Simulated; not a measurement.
# H4O4Pb4Br4, r2SCAN: a self-consistent calculation at fixed positions

Program: an electronic-structure code (development build), plane waves with its own PAW datasets. The cell is strained, with displaced atoms. It was generated, and needn't be a real material.

## Input

Lengths are in Å, energies in eV and positions fractional. Keys for the starting density, mixing and convergence are left out.

```yaml
crystal:
  lattice:
    - [7.637014, -0.24885, -0.134955]
    - [-0.13765, 3.912392, -0.043196]
    - [-0.182988, -0.105885, 10.468715]
  atoms:
    - { symbol: H, position: [0.298683, 0.253955, 0.375658] }
    - { symbol: H, position: [0.196112, 0.721356, 0.890871] }
    - { symbol: H, position: [0.799807, 0.248138, 0.123772] }
    - { symbol: H, position: [0.695434, 0.74615, 0.616343] }
    - { symbol: O, position: [0.369803, 0.249809, 0.458682] }
    - { symbol: O, position: [0.122201, 0.735603, 0.958548] }
    - { symbol: O, position: [0.875232, 0.235376, 0.038007] }
    - { symbol: O, position: [0.629341, 0.73928, 0.536299] }
    - { symbol: Pb, position: [0.192688, 0.244167, 0.090002] }
    - { symbol: Pb, position: [0.302472, 0.737608, 0.580618] }
    - { symbol: Pb, position: [0.690497, 0.257756, 0.416229] }
    - { symbol: Pb, position: [0.807198, 0.770258, 0.920879] }
    - { symbol: Br, position: [0.054853, 0.743908, 0.319656] }
    - { symbol: Br, position: [0.440412, 0.25616, 0.820307] }
    - { symbol: Br, position: [0.558499, 0.741884, 0.17688] }
    - { symbol: Br, position: [0.939853, 0.259883, 0.680712] }
kpoints:
  mp_grid: { grid: [3, 5, 2], shift: [0.5, 0.0, 0.5] }
magnetization:
  spin_polarized: false
scf:
  occupations: { method: fermi_dirac }
  lower_state_search: "off"
hamiltonian:
  pseudopotentials: { kind: paw }
  xc: r2scan
basis:
  ecutwfc: 500
```

## Result

- Free energy: -61200.5599 eV per cell, -3825.0350 eV per atom (its zero depends on the PAW datasets)
- Energy extrapolated to zero smearing: -61200.5599 eV per cell
- Valence electrons: 112
- k-points at the start of the run: 15
- Spin: not polarised

Electrons near each atom are the smooth valence density's integral over a sphere (radii in Å: H 0.66, O 0.95, Pb 1.40, Br 1.40). The spheres may overlap, only waves up to 11 Å⁻¹ are summed, and the values aren't ionic charges.

| Atom | Electrons |
|---|---|
| H 1 | 0.95 |
| H 2 | 1.17 |
| H 3 | 0.79 |
| H 4 | 1.06 |
| O 5 | 5.80 |
| O 6 | 5.88 |
| O 7 | 5.77 |
| O 8 | 5.85 |
| Pb 9 | 11.78 |
| Pb 10 | 11.78 |
| Pb 11 | 11.80 |
| Pb 12 | 11.85 |
| Br 13 | 6.08 |
| Br 14 | 6.07 |
| Br 15 | 6.08 |
| Br 16 | 6.08 |

Long-wave Fourier components of the smooth valence density, as its integral over the cell times exp(-iG·r), in electrons:

| h k l | d, Å | Re | Im |
|---|---|---|---|
| 0 0 1 | 10.462 | -0.04 | -1.04 |
| 1 0 0 | 7.620 | 0.54 | 0.02 |
| 1 0 -1 | 6.268 | 21.1 | 0.39 |
| 1 0 1 | 6.056 | 20.5 | 0.76 |
| 0 0 2 | 5.231 | 27.9 | -0.05 |
| 1 0 -2 | 4.387 | 17.2 | 1.35 |
| 1 0 2 | 4.241 | -17.1 | 0.34 |
| 0 1 0 | 3.905 | -0.96 | -0.07 |
| 2 0 0 | 3.810 | -17.7 | -0.48 |
| 0 1 -1 | 3.686 | 12.5 | 0.42 |
| 0 1 1 | 3.631 | -7.56 | 0.01 |
| 2 0 -1 | 3.622 | 16.0 | 0.34 |
| 1 -1 0 | 3.576 | 1.32 | 0.96 |
| 2 0 1 | 3.539 | -13.5 | 0.80 |

This state isn't known to be the ground state.
